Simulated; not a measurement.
# La2S2F2, revPBE: a self-consistent calculation at fixed positions

Program: an electronic-structure code (development build), plane waves with its own PAW datasets. The cell is a known structure type with other elements put in, at an estimated volume, with no exact symmetry. It was generated, and needn't be a real material.

## Input

Lengths are in Å, energies in eV and positions fractional. Keys for the starting density, mixing and convergence are left out.

```yaml
crystal:
  lattice:
    - [4.08117498, 0.00440275, -0.04379493]
    - [0.00440275, 3.94057116, -0.063074]
    - [-0.07585481, -0.10924874, 7.15733214]
  atoms:
    - { symbol: La, position: [0.228591, 0.229172, 0.239372] }
    - { symbol: La, position: [0.747867, 0.739613, 0.774099] }
    - { symbol: S, position: [0.260601, 0.255373, 0.661591] }
    - { symbol: S, position: [0.758902, 0.737872, 0.335034] }
    - { symbol: F, position: [0.738888, 0.256553, 0.998578] }
    - { symbol: F, position: [0.241383, 0.764102, 0.001145] }
kpoints:
  mp_grid: { grid: [5, 5, 3], shift: [0.5, 0.5, 0.5] }
magnetization:
  spin_polarized: false
scf:
  occupations: { method: fermi_dirac }
  lower_state_search: "off"
hamiltonian:
  pseudopotentials: { kind: paw }
  xc: revpbe
basis:
  ecutwfc: 420
```

## Result

- Free energy: -15955.3854 eV per cell, -2659.2309 eV per atom (its zero depends on the PAW datasets)
- Energy extrapolated to zero smearing: -15955.3854 eV per cell
- Valence electrons: 48
- k-points at the start of the run: 38
- Spin: not polarised

Electrons near each atom are the smooth valence density's integral over a sphere (radii in Å: La 1.40, S 1.32, F 0.96). The spheres may overlap, only waves up to 11 Å⁻¹ are summed, and the values aren't ionic charges.

| Atom | Electrons |
|---|---|
| La 1 | 8.14 |
| La 2 | 8.12 |
| S 3 | 5.43 |
| S 4 | 5.44 |
| F 5 | 6.72 |
| F 6 | 6.72 |

Long-wave Fourier components of the smooth valence density, as its integral over the cell times exp(-iG·r), in electrons:

| h k l | d, Å | Re | Im |
|---|---|---|---|
| 0 0 1 | 7.153 | 9.86 | -0.13 |
| 1 0 0 | 4.080 | 0.59 | 0.04 |
| 0 1 0 | 3.939 | 0.24 | 0.00 |
| 1 0 -1 | 3.577 | 4.29 | 1.66 |
| 0 0 2 | 3.577 | -1.48 | 0.81 |
| 1 0 1 | 3.512 | -4.26 | -0.64 |
| 0 1 -1 | 3.497 | 4.48 | 1.35 |
| 0 1 1 | 3.406 | -3.40 | -0.38 |
| 1 1 0 | 2.837 | -1.33 | -1.05 |
| 1 -1 0 | 2.832 | 1.51 | -1.94 |
| 1 0 -2 | 2.719 | 5.07 | -0.18 |
| 0 1 -2 | 2.690 | 5.21 | 0.20 |
| 1 1 -1 | 2.671 | 12.6 | -0.22 |
| 1 0 2 | 2.662 | -5.76 | 0.17 |

This state isn't known to be the ground state.
